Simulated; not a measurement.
# Er3Ge2NiAl3, r2SCAN: a self-consistent calculation at fixed positions

Program: an electronic-structure code (development build), plane waves with its own PAW datasets. The cell is strained, with displaced atoms. It was generated, and needn't be a real material.

## Input

Lengths are in Å, energies in eV and positions fractional. Keys for the starting density, mixing and convergence are left out.

```yaml
crystal:
  lattice:
    - [6.689742, 0.023343, 0.008002]
    - [-3.324656, 5.80561, -0.020882]
    - [0.004855, -0.011828, 4.092619]
  atoms:
    - { symbol: Er, position: [0.99394, 0.384639, 0.471055] }
    - { symbol: Er, position: [0.410832, 0.00763, 0.520584] }
    - { symbol: Er, position: [0.558072, 0.586686, 0.529258] }
    - { symbol: Ge, position: [0.676408, 0.339804, 0.000104] }
    - { symbol: Ge, position: [0.324199, 0.664505, 0.001451] }
    - { symbol: Ni, position: [0.971813, 0.984698, 0.536366] }
    - { symbol: Al, position: [0.765426, 0.010318, 0.02913] }
    - { symbol: Al, position: [0.230924, 0.210584, 0.996181] }
    - { symbol: Al, position: [0.993931, 0.763932, 0.976782] }
kpoints:
  mp_grid: { grid: [3, 3, 5], shift: [0.0, 0.5, 0.5] }
magnetization:
  spin_polarized: true
scf:
  occupations: { method: cold, width: 0.0204 }
hamiltonian:
  pseudopotentials: { kind: paw }
  xc: r2scan
basis:
  ecutwfc: 500
```

## Result

- Free energy: -52377.4666 eV per cell, -5819.7185 eV per atom (its zero depends on the PAW datasets)
- Energy extrapolated to zero smearing: -52377.4668 eV per cell
- Valence electrons: 121
- k-points at the start of the run: 23
- Spin: collinear
- Total spin moment of the cell: about 3.0 μB

Electrons near each atom are the smooth valence density's integral over a sphere (radii in Å: Er 1.40, Ge 1.40, Ni 1.38, Al 1.40). The spheres may overlap, only waves up to 11 Å⁻¹ are summed, and the values aren't ionic charges. The spin moments are the program's own, from other spheres that don't overlap.

| Atom | Electrons | Spin moment, μB |
|---|---|---|
| Er 1 | 20.04 | -2.94 |
| Er 2 | 19.96 | 2.96 |
| Er 3 | 20.00 | 2.95 |
| Ge 4 | 13.36 | 0.00 |
| Ge 5 | 13.35 | 0.00 |
| Ni 6 | 17.96 | 0.02 |
| Al 7 | 2.36 | 0.00 |
| Al 8 | 2.29 | 0.00 |
| Al 9 | 2.31 | -0.01 |

Long-wave Fourier components of the smooth valence density, as its integral over the cell times exp(-iG·r), in electrons:

| h k l | d, Å | Re | Im |
|---|---|---|---|
| 0 1 0 | 5.817 | -5.47 | -2.02 |
| 1 0 0 | 5.817 | -7.41 | 0.41 |
| 1 -1 0 | 5.782 | -6.04 | 5.60 |
| 0 0 1 | 4.093 | -39.2 | 5.63 |
| 1 1 0 | 3.365 | 18.9 | -25.6 |
| 0 1 -1 | 3.356 | -11.1 | -3.18 |
| 1 0 -1 | 3.348 | -9.82 | 3.45 |
| 1 -1 1 | 3.348 | -12.1 | 1.72 |
| 1 0 1 | 3.346 | -10.5 | -4.07 |
| 1 -2 0 | 3.345 | 13.3 | -33.2 |
| 2 -1 0 | 3.345 | 12.5 | 28.7 |
| 0 1 1 | 3.338 | -18.3 | 6.53 |
| 1 -1 -1 | 3.333 | -17.1 | -11.6 |
| 0 2 0 | 2.909 | 26.3 | 2.72 |

This state isn't known to be the ground state. An open f shell has many self-consistent states, and a run often ends in a higher one.
